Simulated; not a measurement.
# Cl2Na6, PBE: a self-consistent calculation at fixed positions

Program: an electronic-structure code (development build), plane waves with its own PAW datasets. The cell is a known structure type with other elements put in, at an estimated volume, with no exact symmetry. It was generated, and needn't be a real material.

## Input

Lengths are in Å, energies in eV and positions fractional. Keys for the starting density, mixing and convergence are left out.

```yaml
crystal:
  lattice:
    - [5.24396219, 0.04387716, -0.04314896]
    - [-2.58398239, 4.5369783, -0.00547709]
    - [-0.07617266, -0.05514156, 9.12493243]
  atoms:
    - { symbol: Cl, position: [0.303414, 0.629632, 0.234378] }
    - { symbol: Cl, position: [0.724188, 0.371146, 0.751395] }
    - { symbol: Na, position: [0.982937, 0.012955, 0.288577] }
    - { symbol: Na, position: [0.98314, 0.991672, 0.767656] }
    - { symbol: Na, position: [0.285358, 0.686325, 0.598653] }
    - { symbol: Na, position: [0.692432, 0.306517, 0.068812] }
    - { symbol: Na, position: [0.385182, 0.637817, 0.899333] }
    - { symbol: Na, position: [0.716887, 0.379258, 0.397344] }
kpoints:
  mp_grid: { grid: [4, 4, 2], shift: [0.0, 0.5, 0.5] }
magnetization:
  spin_polarized: false
scf:
  occupations: { method: fermi_dirac }
  lower_state_search: "off"
hamiltonian:
  pseudopotentials: { kind: paw }
  xc: pbe
basis:
  ecutwfc: 420
```

## Result

- Free energy: -11081.4566 eV per cell, -1385.1821 eV per atom (its zero depends on the PAW datasets)
- Energy extrapolated to zero smearing: -11081.4099 eV per cell
- Valence electrons: 68
- k-points at the start of the run: 16
- Spin: not polarised

Electrons near each atom are the smooth valence density's integral over a sphere (radii in Å: Cl 1.28, Na 1.40). The spheres may overlap, only waves up to 11 Å⁻¹ are summed, and the values aren't ionic charges.

| Atom | Electrons |
|---|---|
| Cl 1 | 6.16 |
| Cl 2 | 6.18 |
| Na 3 | 8.25 |
| Na 4 | 8.27 |
| Na 5 | 8.24 |
| Na 6 | 8.23 |
| Na 7 | 8.26 |
| Na 8 | 8.24 |

Long-wave Fourier components of the smooth valence density, as its integral over the cell times exp(-iG·r), in electrons:

| h k l | d, Å | Re | Im |
|---|---|---|---|
| 0 0 1 | 9.123 | 0.44 | 1.52 |
| 1 0 0 | 4.578 | 1.03 | 3.93 |
| 0 0 2 | 4.562 | -12.5 | 5.85 |
| 0 1 0 | 4.558 | -7.92 | 0.26 |
| 1 -1 0 | 4.513 | -6.36 | 2.88 |
| 1 0 -1 | 4.125 | -10.1 | 3.12 |
| 0 1 -1 | 4.097 | 6.14 | -2.67 |
| 1 0 1 | 4.059 | -0.64 | 0.69 |
| 0 1 1 | 4.059 | -7.92 | -2.74 |
| 1 -1 -1 | 4.058 | 5.03 | 2.49 |
| 1 -1 1 | 4.032 | -1.82 | 3.84 |
| 1 0 -2 | 3.264 | -9.83 | -1.02 |
| 0 1 -2 | 3.244 | -13.7 | -2.16 |
| 1 -1 -2 | 3.222 | -14.0 | -13.5 |

This state isn't known to be the ground state.
